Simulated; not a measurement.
# Zr2I6, r2SCAN: a self-consistent calculation at fixed positions

Program: an electronic-structure code (development build), plane waves with its own PAW datasets. The cell is strained, with displaced atoms. It was generated, and needn't be a real material.

## Input

Lengths are in Å, energies in eV and positions fractional. Keys for the starting density, mixing and convergence are left out.

```yaml
crystal:
  lattice:
    - [3.596145, 6.168587, -0.098139]
    - [-3.755191, 6.260413, 0.002251]
    - [-0.091944, -0.050703, 6.80811]
  atoms:
    - { symbol: Zr, position: [0.002793, 0.017896, 0.987899] }
    - { symbol: Zr, position: [0.032668, 0.967934, 0.483882] }
    - { symbol: I, position: [0.309938, 0.686401, 0.257086] }
    - { symbol: I, position: [0.25628, 0.033368, 0.755473] }
    - { symbol: I, position: [0.05987, 0.305234, 0.268512] }
    - { symbol: I, position: [0.716818, 0.323419, 0.773923] }
    - { symbol: I, position: [0.696828, 0.014797, 0.226269] }
    - { symbol: I, position: [0.01523, 0.665362, 0.765055] }
kpoints:
  mp_grid: { grid: [3, 3, 3], shift: [0.5, 0.0, 0.0] }
magnetization:
  spin_polarized: false
scf:
  occupations: { method: fermi_dirac, width: 0.0145 }
  lower_state_search: "off"
hamiltonian:
  pseudopotentials: { kind: paw }
  xc: r2scan
basis:
  ecutwfc: 500
```

## Result

- Free energy: -53564.6210 eV per cell, -6695.5776 eV per atom (its zero depends on the PAW datasets)
- Energy extrapolated to zero smearing: -53564.6210 eV per cell
- Valence electrons: 126
- k-points at the start of the run: 14
- Spin: not polarised

Electrons near each atom are the smooth valence density's integral over a sphere (radii in Å: Zr 1.40, I 1.40). The spheres may overlap, only waves up to 11 Å⁻¹ are summed, and the values aren't ionic charges.

| Atom | Electrons |
|---|---|
| Zr 1 | 10.24 |
| Zr 2 | 10.10 |
| I 3 | 15.22 |
| I 4 | 15.39 |
| I 5 | 15.14 |
| I 6 | 15.23 |
| I 7 | 15.21 |
| I 8 | 15.13 |

Long-wave Fourier components of the smooth valence density, as the integral over the cell of the density times exp(-iG·r), in electrons:

| h k l | d, Å | Re | Im |
|---|---|---|---|
| 0 0 1 | 6.806 | 4.07 | -0.24 |
| 0 1 0 | 6.397 | 23.9 | -4.42 |
| 1 0 0 | 6.255 | 34.0 | -9.06 |
| 1 1 0 | 6.213 | 25.4 | -2.30 |
| 0 1 1 | 4.698 | 3.80 | -6.03 |
| 1 0 -1 | 4.679 | 2.47 | -0.68 |
| 0 1 -1 | 4.625 | -0.13 | 0.51 |
| 1 1 -1 | 4.625 | -6.14 | -0.06 |
| 1 1 1 | 4.553 | 8.57 | 4.49 |
| 1 0 1 | 4.535 | -4.07 | 12.5 |
| 1 -1 0 | 3.674 | -13.2 | 0.03 |
| 1 2 0 | 3.648 | -17.6 | 3.16 |
| 2 1 0 | 3.569 | -24.5 | 0.71 |
| 0 0 2 | 3.403 | -52.6 | 8.94 |

This state isn't known to be the ground state.
